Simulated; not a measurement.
# S5SeBr2Hg2, r2SCAN: a self-consistent calculation at fixed positions

Program: an electronic-structure code (development build), plane waves with its own PAW datasets. The cell is a crystal's, with a point defect. It was generated, and needn't be a real material.

## Input

Lengths are in Å, energies in eV and positions fractional. Keys for the starting density, mixing and convergence are left out.

```yaml
crystal:
  lattice:
    - [6.579793, 0.043683, -0.047284]
    - [-3.171922, 5.788722, 0.021891]
    - [-2.091544, -2.09442, 6.997634]
  atoms:
    - { symbol: S, position: [0.139254, 0.400327, 0.236349] }
    - { symbol: S, position: [0.938787, 0.633295, 0.814569] }
    - { symbol: Se, position: [0.235288, 0.255968, 0.739015] }
    - { symbol: S, position: [0.73682, 0.792513, 0.25423] }
    - { symbol: S, position: [0.525688, 0.166146, 0.292628] }
    - { symbol: S, position: [0.480359, 0.860262, 0.746967] }
    - { symbol: Br, position: [0.487169, 0.435888, 0.336851] }
    - { symbol: Br, position: [0.537634, 0.566203, 0.672214] }
    - { symbol: Hg, position: [0.854765, 0.239233, 0.649805] }
    - { symbol: Hg, position: [0.142627, 0.784547, 0.32439] }
kpoints:
  mp_grid: { grid: [4, 3, 3], shift: [0.5, 0.0, 0.0] }
magnetization:
  spin_polarized: false
scf:
  occupations: { method: fermi_dirac }
  lower_state_search: "off"
hamiltonian:
  pseudopotentials: { kind: paw }
  xc: r2scan
basis:
  ecutwfc: 500
```

## Result

- Free energy: -43238.0257 eV per cell, -4323.8026 eV per atom (its zero depends on the PAW datasets)
- Energy extrapolated to zero smearing: -43237.9353 eV per cell
- Valence electrons: 100
- k-points at the start of the run: 18
- Spin: not polarised

Electrons near each atom are the smooth valence density's integral over a sphere (radii in Å: S 1.32, Se 1.40, Br 1.40, Hg 1.40). The spheres may overlap, only waves up to 11 Å⁻¹ are summed, and the values aren't ionic charges.

| Atom | Electrons |
|---|---|
| S 1 | 5.39 |
| S 2 | 5.19 |
| Se 3 | 15.13 |
| S 4 | 5.13 |
| S 5 | 5.62 |
| S 6 | 5.18 |
| Br 7 | 6.90 |
| Br 8 | 6.39 |
| Hg 9 | 18.65 |
| Hg 10 | 18.47 |

Long-wave Fourier components of the smooth valence density, as its integral over the cell times exp(-iG·r), in electrons:

| h k l | d, Å | Re | Im |
|---|---|---|---|
| 0 0 1 | 6.982 | -24.5 | 8.02 |
| 1 -1 0 | 5.623 | -3.44 | 0.71 |
| 0 1 0 | 5.568 | -5.53 | -9.36 |
| 1 0 0 | 5.352 | 10.1 | -9.90 |
| 1 0 -1 | 5.347 | 6.45 | -2.55 |
| 0 1 -1 | 5.125 | -29.8 | 8.01 |
| 1 -1 -1 | 4.643 | 26.6 | -7.98 |
| 1 -1 1 | 4.157 | -12.9 | 6.31 |
| 0 1 1 | 3.850 | 27.3 | 2.31 |
| 1 0 1 | 3.631 | -11.0 | 0.17 |
| 1 0 -2 | 3.626 | -20.5 | 14.2 |
| 0 0 2 | 3.491 | -41.9 | -0.07 |
| 0 1 -2 | 3.432 | 25.1 | 3.75 |
| 1 1 -1 | 3.369 | -35.6 | 12.5 |

This state isn't known to be the ground state.
